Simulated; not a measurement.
# Cs4O8Ti2Si2, a composed functional: a self-consistent calculation at fixed positions

Program: an electronic-structure code (development build), plane waves with its own PAW datasets. The cell is a known structure type with other elements put in, at an estimated volume. It was generated, and needn't be a real material.

## Input

Lengths are in Å, energies in eV and positions fractional. Keys for the starting density, mixing and convergence are left out.

```yaml
crystal:
  lattice:
    - [5.9643683, 0.0, 0.0]
    - [2.98218415, -6.36523605, 0.0]
    - [0.0, 0.0, -8.35216338]
  atoms:
    - { symbol: Cs, position: [0.0739, 0.8522, 0.7698] }
    - { symbol: Cs, position: [0.9261, 0.1478, 0.2698] }
    - { symbol: Cs, position: [0.5915, 0.817, 0.4201] }
    - { symbol: Cs, position: [0.4085, 0.183, 0.9201] }
    - { symbol: O, position: [0.646, 0.708, 0.79] }
    - { symbol: O, position: [0.354, 0.292, 0.29] }
    - { symbol: Ti, position: [0.7935, 0.413, 0.6921] }
    - { symbol: Ti, position: [0.2065, 0.587, 0.1921] }
    - { symbol: Si, position: [0.6977, 0.6046, 0.9795] }
    - { symbol: Si, position: [0.3023, 0.3954, 0.4795] }
    - { symbol: O, position: [0.4335, 0.683, 0.08] }
    - { symbol: O, position: [0.5665, 0.317, 0.58] }
    - { symbol: O, position: [0.8835, 0.683, 0.08] }
    - { symbol: O, position: [0.1165, 0.317, 0.58] }
    - { symbol: O, position: [0.827, 0.346, 0.942] }
    - { symbol: O, position: [0.173, 0.654, 0.442] }
kpoints:
  mp_grid: { grid: [4, 3, 2], shift: [0.5, 0.5, 0.5] }
magnetization:
  spin_polarized: false
scf:
  occupations: { method: fermi_dirac, width: 0.0505 }
  lower_state_search: "off"
hamiltonian:
  pseudopotentials: { kind: paw }
  xc: { exchange: { rpbe: 0.15, rpw86: 0.85 }, correlation: pbe }
basis:
  ecutwfc: 420
```

## Result

- Free energy: -33799.6626 eV per cell, -2112.4789 eV per atom (its zero depends on the PAW datasets)
- Energy extrapolated to zero smearing: -33799.6272 eV per cell
- Valence electrons: 116
- k-points at the start of the run: 6
- Spin: not polarised

Electrons near each atom are the smooth valence density's integral over a sphere (radii in Å: Cs 1.40, O 0.95, Ti 1.40, Si 1.40). The spheres may overlap, only waves up to 11 Å⁻¹ are summed, and the values aren't ionic charges.

| Atom | Electrons |
|---|---|
| Cs 1 | 6.70 |
| Cs 2 | 6.70 |
| Cs 3 | 6.70 |
| Cs 4 | 6.70 |
| O 5 | 5.75 |
| O 6 | 5.75 |
| Ti 7 | 11.28 |
| Ti 8 | 11.28 |
| Si 9 | 6.54 |
| Si 10 | 6.54 |
| O 11 | 5.80 |
| O 12 | 5.80 |
| O 13 | 5.80 |
| O 14 | 5.80 |
| O 15 | 5.76 |
| O 16 | 5.76 |

Long-wave Fourier components of the smooth valence density, as its integral over the cell times exp(-iG·r), in electrons:

| h k l | d, Å | Re | Im |
|---|---|---|---|
| 0 1 0 | 6.365 | -27.4 | 0.00 |
| 1 0 0 | 5.401 | 0.92 | 0.00 |
| 1 1 0 | 5.401 | 0.92 | 0.00 |
| 0 1 1 | 5.063 | 7.54 | 9.94 |
| 0 1 -1 | 5.063 | -7.54 | 9.94 |
| 1 0 1 | 4.535 | -20.2 | 5.41 |
| 1 0 -1 | 4.535 | 20.2 | 5.41 |
| 1 1 1 | 4.535 | 20.2 | -5.41 |
| 1 1 -1 | 4.535 | -20.2 | -5.41 |
| 0 0 2 | 4.176 | -4.13 | -5.98 |
| 0 1 2 | 3.492 | -1.11 | 14.5 |
| 0 1 -2 | 3.492 | -1.11 | -14.5 |
| 1 2 0 | 3.458 | -4.64 | 0.00 |
| 1 -1 0 | 3.458 | -4.64 | 0.00 |

This state isn't known to be the ground state.
